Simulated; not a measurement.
# Ag2F6Rb2, a composed functional: a self-consistent calculation at fixed positions

Program: an electronic-structure code (development build), plane waves with its own PAW datasets. The cell is strained, with displaced atoms. It was generated, and needn't be a real material. It carries a charge of -1 e.

## Input

Lengths are in Å, energies in eV and positions fractional. Keys for the starting density, mixing and convergence are left out.

```yaml
crystal:
  lattice:
    - [-3.286877, 3.150481, 4.372086]
    - [3.183395, -3.149148, 4.293413]
    - [3.261126, 3.123398, -4.371086]
  atoms:
    - { symbol: Ag, position: [0.490885, 0.013744, 0.508441] }
    - { symbol: Ag, position: [0.99845, 0.46919, 0.490438] }
    - { symbol: F, position: [0.814311, 0.296633, 0.583961] }
    - { symbol: F, position: [0.245937, 0.74441, 0.453561] }
    - { symbol: Rb, position: [0.24502, 0.247605, 0.995283] }
    - { symbol: Rb, position: [0.750471, 0.734755, 0.98015] }
    - { symbol: F, position: [0.783513, 0.268559, 0.99774] }
    - { symbol: F, position: [0.226176, 0.294234, 0.488513] }
    - { symbol: F, position: [0.278263, 0.729279, 0.023624] }
    - { symbol: F, position: [0.76031, 0.697899, 0.486544] }
kpoints:
  mp_grid: { grid: [2, 2, 3], shift: [0, 0, 0] }
magnetization:
  spin_polarized: false
scf:
  occupations: { method: fermi_dirac }
hamiltonian:
  pseudopotentials: { kind: paw }
  xc:
    exchange: pbe
    correlation: pbe
    exx: [{ coeff: 0.301, omega: 0.751 }, { coeff: 0.063 }]
total_charge: -1
basis:
  ecutwfc: 420
```

## Result

The hybrid ran on the mesh above. Its free energy and density were then corrected to a 4×4×4 mesh, by adding the change that a PBE run showed between the two meshes.

- Free energy: -26570.7222 eV per cell, -2657.0722 eV per atom (its zero depends on the PAW datasets)
- Valence electrons: 99
- k-points at the start of the run: 8
- Spin: not polarised

Electrons near each atom are the smooth valence density's integral over a sphere (radii in Å: Ag 1.40, F 0.96, Rb 1.40). The spheres may overlap, only waves up to 11 Å⁻¹ are summed, and the values aren't ionic charges.

| Atom | Electrons |
|---|---|
| Ag 1 | 18.13 |
| Ag 2 | 18.52 |
| F 3 | 6.77 |
| F 4 | 6.76 |
| Rb 5 | 7.47 |
| Rb 6 | 7.47 |
| F 7 | 6.74 |
| F 8 | 6.82 |
| F 9 | 6.73 |
| F 10 | 6.72 |

Long-wave Fourier components of the smooth valence density, as the integral over the cell of the density times exp(-iG·r), in electrons:

| h k l | d, Å | Re | Im |
|---|---|---|---|
| 1 0 -1 | 5.230 | 3.22 | 2.20 |
| 0 1 0 | 5.112 | -7.94 | -4.28 |
| 1 0 0 | 5.082 | 4.56 | -1.26 |
| 0 1 -1 | 5.081 | -2.19 | 2.25 |
| 1 -1 0 | 4.513 | -32.2 | 3.64 |
| 0 0 1 | 4.477 | -30.6 | 0.35 |
| 1 1 -1 | 4.332 | 31.1 | 3.51 |
| 1 -1 -1 | 3.221 | 23.6 | 1.18 |
| 2 0 -1 | 3.152 | -23.5 | -0.49 |
| 1 1 -2 | 3.139 | -24.8 | -1.74 |
| 1 -1 1 | 3.137 | 23.5 | 0.08 |
| 0 2 -1 | 3.099 | -24.0 | -5.55 |
| 1 1 0 | 3.088 | -24.2 | -8.89 |
| 2 -1 -1 | 2.747 | -5.70 | -5.59 |

This state isn't known to be the ground state.
